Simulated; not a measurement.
# Cu2S2Fe2O2, r2SCAN +U: a self-consistent calculation at fixed positions

Program: an electronic-structure code (development build), plane waves with its own PAW datasets. The cell matches entry 7129253 of the Crystallography Open Database, at 0.971 times its volume per atom.

## Input

Lengths are in Å, energies in eV and positions fractional. Keys for the starting density, mixing and convergence are left out.

```yaml
crystal:
  lattice:
    - [3.784735, 0.0, 0.0]
    - [0.0, 3.784735, 0.0]
    - [0.0, 0.0, 8.560935]
  atoms:
    - { symbol: Cu, position: [0.75, 0.25, 0.5], spin: 1.0 }
    - { symbol: Cu, position: [0.25, 0.75, 0.5], spin: -1.0 }
    - { symbol: S, position: [0.25, 0.25, 0.3442], spin: 0.0 }
    - { symbol: S, position: [0.75, 0.75, 0.6558], spin: 0.0 }
    - { symbol: Fe, position: [0.25, 0.75, 0.0], spin: 4.0 }
    - { symbol: Fe, position: [0.75, 0.25, 0.0], spin: -4.0 }
    - { symbol: O, position: [0.25, 0.25, 0.9256], spin: 0.0 }
    - { symbol: O, position: [0.75, 0.75, 0.0744], spin: 0.0 }
kpoints:
  mp_grid: { grid: [5, 5, 2], shift: [0.0, 0.0, 0.5] }
magnetization:
  spin_polarized: true
  magnetic_field: 9.9
scf:
  occupations: { method: methfessel_paxton, width: 0.2109 }
hamiltonian:
  pseudopotentials: { kind: paw }
  xc: r2scan
  hubbard:
    projectors: all-electron-ortho-atomic
    sites:
      - { species: Cu, l: d, u_eff: 1.3 }
      - { species: Fe, l: d, u_eff: 3.73 }
basis:
  ecutwfc: 500
```

## Result

- Free energy: -25180.0229 eV per cell, -3147.5029 eV per atom (its zero depends on the PAW datasets)
- Energy extrapolated to zero smearing: -25180.0243 eV per cell
- Valence electrons: 94
- k-points at the start of the run: 25 (the crystal's symmetry wasn't imposed)
- Spin: collinear
- Total spin moment of the cell: about 0.0 μB

Electrons near each atom are the smooth valence density's integral over a sphere (radii in Å: Cu 1.40, S 1.32, Fe 1.40, O 0.95). The spheres may overlap, only waves up to 11 Å⁻¹ are summed, and the values aren't ionic charges. The spin moments are the program's own, from other spheres that don't overlap.

| Atom | Electrons | Spin moment, μB |
|---|---|---|
| Cu 1 | 18.87 | 0.00 |
| Cu 2 | 18.87 | 0.00 |
| S 3 | 5.34 | 0.00 |
| S 4 | 5.34 | 0.00 |
| Fe 5 | 15.70 | 3.41 |
| Fe 6 | 15.70 | -3.41 |
| O 7 | 5.78 | 0.00 |
| O 8 | 5.78 | 0.00 |

Long-wave Fourier components of the smooth valence density, as its integral over the cell times exp(-iG·r), in electrons:

| h k l | d, Å | Re | Im |
|---|---|---|---|
| 0 0 1 | 8.561 | -1.94 | 0.00 |
| 0 0 2 | 4.280 | 62.2 | 0.00 |
| 0 1 1 | 3.462 | -0.83 | 0.00 |
| 0 1 -1 | 3.462 | 0.83 | 0.00 |
| 1 0 1 | 3.462 | -0.83 | 0.00 |
| 1 0 -1 | 3.462 | 0.83 | 0.00 |
| 0 0 3 | 2.854 | -0.54 | 0.00 |
| 0 1 2 | 2.835 | 11.4 | 0.00 |
| 0 1 -2 | 2.835 | -11.4 | 0.00 |
| 1 0 2 | 2.835 | 11.4 | 0.00 |
| 1 0 -2 | 2.835 | -11.4 | 0.00 |
| 1 1 0 | 2.676 | 36.2 | 0.00 |
| 1 -1 0 | 2.676 | -36.2 | 0.00 |
| 1 1 1 | 2.554 | -11.4 | 0.00 |

This state isn't known to be the ground state.
